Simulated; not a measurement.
# Os2C2O6Tl2Ni2, PBE: a self-consistent calculation at fixed positions

Program: an electronic-structure code (development build), plane waves with its own PAW datasets. The cell is a stack of two films. It was generated, and needn't be a real material.

## Input

Lengths are in Å, energies in eV and positions fractional. Keys for the starting density, mixing and convergence are left out.

```yaml
crystal:
  lattice:
    - [4.47523, -0.038718, 0.045807]
    - [-2.276058, 4.486998, -0.028549]
    - [0.101841, -0.012642, 9.800943]
  atoms:
    - { symbol: Os, position: [0.787627, 0.732843, 0.287042] }
    - { symbol: Os, position: [0.472257, 0.118367, 0.064885] }
    - { symbol: C, position: [0.13759, 0.430913, 0.176816] }
    - { symbol: C, position: [0.44267, 0.030147, 0.398778] }
    - { symbol: O, position: [0.868336, 0.441539, 0.174514] }
    - { symbol: O, position: [0.297641, 0.483274, 0.299936] }
    - { symbol: O, position: [0.249233, 0.373087, 0.048207] }
    - { symbol: O, position: [0.714848, 0.024573, 0.396404] }
    - { symbol: O, position: [0.284951, 0.985753, 0.274839] }
    - { symbol: O, position: [0.737978, 0.894325, 0.079127] }
    - { symbol: Tl, position: [0.675048, 0.31626, 0.543414] }
    - { symbol: Tl, position: [0.005051, 0.994893, 0.770354] }
    - { symbol: Ni, position: [0.343664, 0.655103, 0.887001] }
    - { symbol: Ni, position: [0.336302, 0.653026, 0.659475] }
kpoints:
  mp_grid: { grid: [5, 4, 2], shift: [0.5, 0.5, 0.0] }
magnetization:
  spin_polarized: false
scf:
  occupations: { method: fermi_dirac, width: 0.0155 }
  lower_state_search: "off"
hamiltonian:
  pseudopotentials: { kind: paw }
  xc: pbe
basis:
  ecutwfc: 420
```

## Result

- Free energy: -61223.7112 eV per cell, -4373.1222 eV per atom (its zero depends on the PAW datasets)
- Energy extrapolated to zero smearing: -61223.7064 eV per cell
- Valence electrons: 138
- k-points at the start of the run: 20
- Spin: not polarised

Electrons near each atom are the smooth valence density's integral over a sphere (radii in Å: Os 1.40, C 1.06, O 0.95, Tl 1.40, Ni 1.38). The spheres may overlap, only waves up to 11 Å⁻¹ are summed, and the values aren't ionic charges.

| Atom | Electrons |
|---|---|
| Os 1 | 15.26 |
| Os 2 | 14.86 |
| C 3 | 5.47 |
| C 4 | 5.27 |
| O 5 | 6.13 |
| O 6 | 5.87 |
| O 7 | 5.86 |
| O 8 | 6.15 |
| O 9 | 5.89 |
| O 10 | 5.53 |
| Tl 11 | 11.61 |
| Tl 12 | 11.19 |
| Ni 13 | 17.43 |
| Ni 14 | 17.33 |

Long-wave Fourier components of the smooth valence density, as its integral over the cell times exp(-iG·r), in electrons:

| h k l | d, Å | Re | Im |
|---|---|---|---|
| 0 0 1 | 9.799 | 8.71 | -9.24 |
| 0 0 2 | 4.900 | -12.8 | -6.18 |
| 0 1 0 | 4.467 | -3.44 | 16.4 |
| 0 1 -1 | 4.068 | 14.4 | 6.72 |
| 0 1 1 | 4.061 | -9.43 | -6.37 |
| 1 -1 0 | 4.028 | -7.42 | 18.7 |
| 1 0 0 | 3.973 | -21.4 | -13.1 |
| 1 -1 1 | 3.752 | -17.2 | 1.07 |
| 1 0 1 | 3.704 | 19.5 | -16.7 |
| 1 -1 -1 | 3.700 | 23.2 | 11.3 |
| 1 0 -1 | 3.660 | -24.2 | -11.4 |
| 0 1 -2 | 3.305 | 16.9 | -29.1 |
| 0 1 2 | 3.297 | -11.5 | -16.1 |
| 0 0 3 | 3.267 | 12.9 | 3.70 |

This state isn't known to be the ground state.
